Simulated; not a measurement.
# Dy4As4Te4, PBE: a self-consistent calculation at fixed positions

Program: an electronic-structure code (development build), plane waves with its own PAW datasets. The cell is strained, with displaced atoms. It was generated, and needn't be a real material.

## Input

Lengths are in Å, energies in eV and positions fractional. Keys for the starting density, mixing and convergence are left out.

```yaml
crystal:
  lattice:
    - [7.632589, -0.07039, -0.040858]
    - [-0.037797, 3.974986, 0.064094]
    - [-0.053579, 0.156529, 9.777736]
  atoms:
    - { symbol: Dy, position: [0.247021, 0.277577, 0.342864] }
    - { symbol: Dy, position: [0.273153, 0.771373, 0.842068] }
    - { symbol: Dy, position: [0.74756, 0.264083, 0.16291] }
    - { symbol: Dy, position: [0.760018, 0.746034, 0.655112] }
    - { symbol: As, position: [0.090649, 0.250788, 0.040682] }
    - { symbol: As, position: [0.396033, 0.738764, 0.542601] }
    - { symbol: As, position: [0.590006, 0.241983, 0.468676] }
    - { symbol: As, position: [0.916013, 0.732354, 0.961972] }
    - { symbol: Te, position: [0.08453, 0.257194, 0.644375] }
    - { symbol: Te, position: [0.432436, 0.743826, 0.148715] }
    - { symbol: Te, position: [0.590515, 0.251398, 0.850766] }
    - { symbol: Te, position: [0.916268, 0.756138, 0.353033] }
kpoints:
  mp_grid: { grid: [3, 5, 2], shift: [0.5, 0.5, 0.5] }
magnetization:
  spin_polarized: false
scf:
  occupations: { method: fermi_dirac }
  lower_state_search: "off"
hamiltonian:
  pseudopotentials: { kind: paw }
  xc: pbe
basis:
  ecutwfc: 420
```

## Result

- Free energy: -89764.1843 eV per cell, -7480.3487 eV per atom (its zero depends on the PAW datasets)
- Energy extrapolated to zero smearing: -89762.6701 eV per cell
- Valence electrons: 204
- k-points at the start of the run: 15
- Spin: not polarised

Electrons near each atom are the smooth valence density's integral over a sphere (radii in Å: Dy 1.40, As 1.40, Te 1.40). The spheres may overlap, only waves up to 11 Å⁻¹ are summed, and the values aren't ionic charges.

| Atom | Electrons |
|---|---|
| Dy 1 | 17.92 |
| Dy 2 | 17.90 |
| Dy 3 | 17.94 |
| Dy 4 | 17.92 |
| As 5 | 14.09 |
| As 6 | 14.06 |
| As 7 | 14.06 |
| As 8 | 14.07 |
| Te 9 | 14.18 |
| Te 10 | 14.20 |
| Te 11 | 14.21 |
| Te 12 | 14.20 |

Long-wave Fourier components of the smooth valence density, as its integral over the cell times exp(-iG·r), in electrons:

| h k l | d, Å | Re | Im |
|---|---|---|---|
| 0 0 1 | 9.774 | -1.44 | 0.18 |
| 1 0 0 | 7.631 | -0.90 | 0.45 |
| 1 0 -1 | 6.045 | 11.3 | 2.36 |
| 1 0 1 | 5.985 | 13.3 | -0.38 |
| 0 0 2 | 4.887 | 4.10 | -1.83 |
| 1 0 -2 | 4.135 | -19.3 | -0.92 |
| 1 0 2 | 4.096 | 23.1 | -2.73 |
| 0 1 0 | 3.973 | -4.51 | 0.05 |
| 2 0 0 | 3.816 | -16.1 | 3.49 |
| 0 1 1 | 3.722 | -22.8 | 3.85 |
| 0 1 -1 | 3.640 | 23.9 | -2.99 |
| 2 0 -1 | 3.567 | -10.4 | 0.95 |
| 1 -1 0 | 3.551 | -1.28 | 0.86 |
| 2 0 1 | 3.542 | 17.8 | -1.73 |

This state isn't known to be the ground state.
